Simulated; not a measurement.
# Th2Ti4O12, PBE +U: a self-consistent calculation at fixed positions

Program: an electronic-structure code (development build), plane waves with its own PAW datasets. The cell matches entry 9006639 of the Crystallography Open Database, at 0.982 times its volume per atom.

## Input

Lengths are in Å, energies in eV and positions fractional. Keys for the starting density, mixing and convergence are left out.

```yaml
crystal:
  lattice:
    - [9.75569068, 3.80008705, 0.0]
    - [4.87784534, -1.90004353, 0.0]
    - [3.36937142, 0.0, -6.12378839]
  atoms:
    - { symbol: Th, position: [0.0, 0.0, 0.0] }
    - { symbol: Th, position: [0.5, 0.0, 0.0] }
    - { symbol: Ti, position: [0.4118, 0.8236, 0.6052] }
    - { symbol: Ti, position: [0.9118, 0.8236, 0.6052] }
    - { symbol: Ti, position: [0.0882, 0.1764, 0.3948] }
    - { symbol: Ti, position: [0.5882, 0.1764, 0.3948] }
    - { symbol: O, position: [0.49, 0.98, 0.685] }
    - { symbol: O, position: [0.99, 0.98, 0.685] }
    - { symbol: O, position: [0.01, 0.02, 0.315] }
    - { symbol: O, position: [0.51, 0.02, 0.315] }
    - { symbol: O, position: [0.33, 0.66, 0.885] }
    - { symbol: O, position: [0.83, 0.66, 0.885] }
    - { symbol: O, position: [0.17, 0.34, 0.115] }
    - { symbol: O, position: [0.67, 0.34, 0.115] }
    - { symbol: O, position: [0.1415, 0.283, 0.59] }
    - { symbol: O, position: [0.6415, 0.283, 0.59] }
    - { symbol: O, position: [0.3585, 0.717, 0.41] }
    - { symbol: O, position: [0.8585, 0.717, 0.41] }
kpoints:
  mp_grid: { grid: [3, 5, 3], shift: [0.0, 0.5, 0.0] }
magnetization:
  spin_polarized: true
scf:
  occupations: { method: fermi_dirac, width: 0.0336 }
hamiltonian:
  pseudopotentials: { kind: paw }
  xc: pbe
  hubbard:
    projectors: all-electron-ortho-atomic
    sites: [{ species: Ti, l: d, u_eff: 4.94 }]
basis:
  ecutwfc: 420
```

## Result

- Free energy: -43288.6363 eV per cell, -2404.9242 eV per atom (its zero depends on the PAW datasets)
- Energy extrapolated to zero smearing: -43288.6363 eV per cell
- Valence electrons: 144
- k-points at the start of the run: 23
- Spin: collinear, with every site's spin moment under 0.01 μB

Electrons near each atom are the smooth valence density's integral over a sphere (radii in Å: Th 1.40, Ti 1.40, O 0.95). The spheres may overlap, only waves up to 11 Å⁻¹ are summed, and the values aren't ionic charges.

| Atom | Electrons |
|---|---|
| Th 1 | 8.67 |
| Th 2 | 8.67 |
| Ti 3 | 12.10 |
| Ti 4 | 12.10 |
| Ti 5 | 12.10 |
| Ti 6 | 12.10 |
| O 7 | 5.82 |
| O 8 | 5.82 |
| O 9 | 5.82 |
| O 10 | 5.82 |
| O 11 | 5.80 |
| O 12 | 5.80 |
| O 13 | 5.80 |
| O 14 | 5.80 |
| O 15 | 5.81 |
| O 16 | 5.81 |
| O 17 | 5.81 |
| O 18 | 5.81 |

Long-wave Fourier components of the smooth valence density, as its integral over the cell times exp(-iG·r), in electrons:

| h k l | d, Å | Re | Im |
|---|---|---|---|
| 0 0 1 | 6.124 | -25.8 | 0.00 |
| 2 1 1 | 4.736 | 18.7 | 0.00 |
| 2 1 0 | 4.274 | -16.0 | 0.00 |
| 0 1 0 | 3.472 | 28.9 | 0.00 |
| 2 0 0 | 3.472 | 28.9 | 0.00 |
| 2 1 2 | 3.376 | 35.4 | 0.00 |
| 0 1 1 | 3.312 | -33.0 | 0.00 |
| 2 0 1 | 3.312 | -33.0 | 0.00 |
| 0 0 2 | 3.062 | 12.6 | 0.00 |
| 2 1 -1 | 2.908 | 32.5 | 0.00 |
| 0 1 -1 | 2.795 | 3.84 | 0.00 |
| 2 0 -1 | 2.795 | 3.84 | 0.00 |
| 2 0 2 | 2.558 | -10.2 | 0.00 |
| 0 1 2 | 2.558 | -10.2 | 0.00 |

This state isn't known to be the ground state.
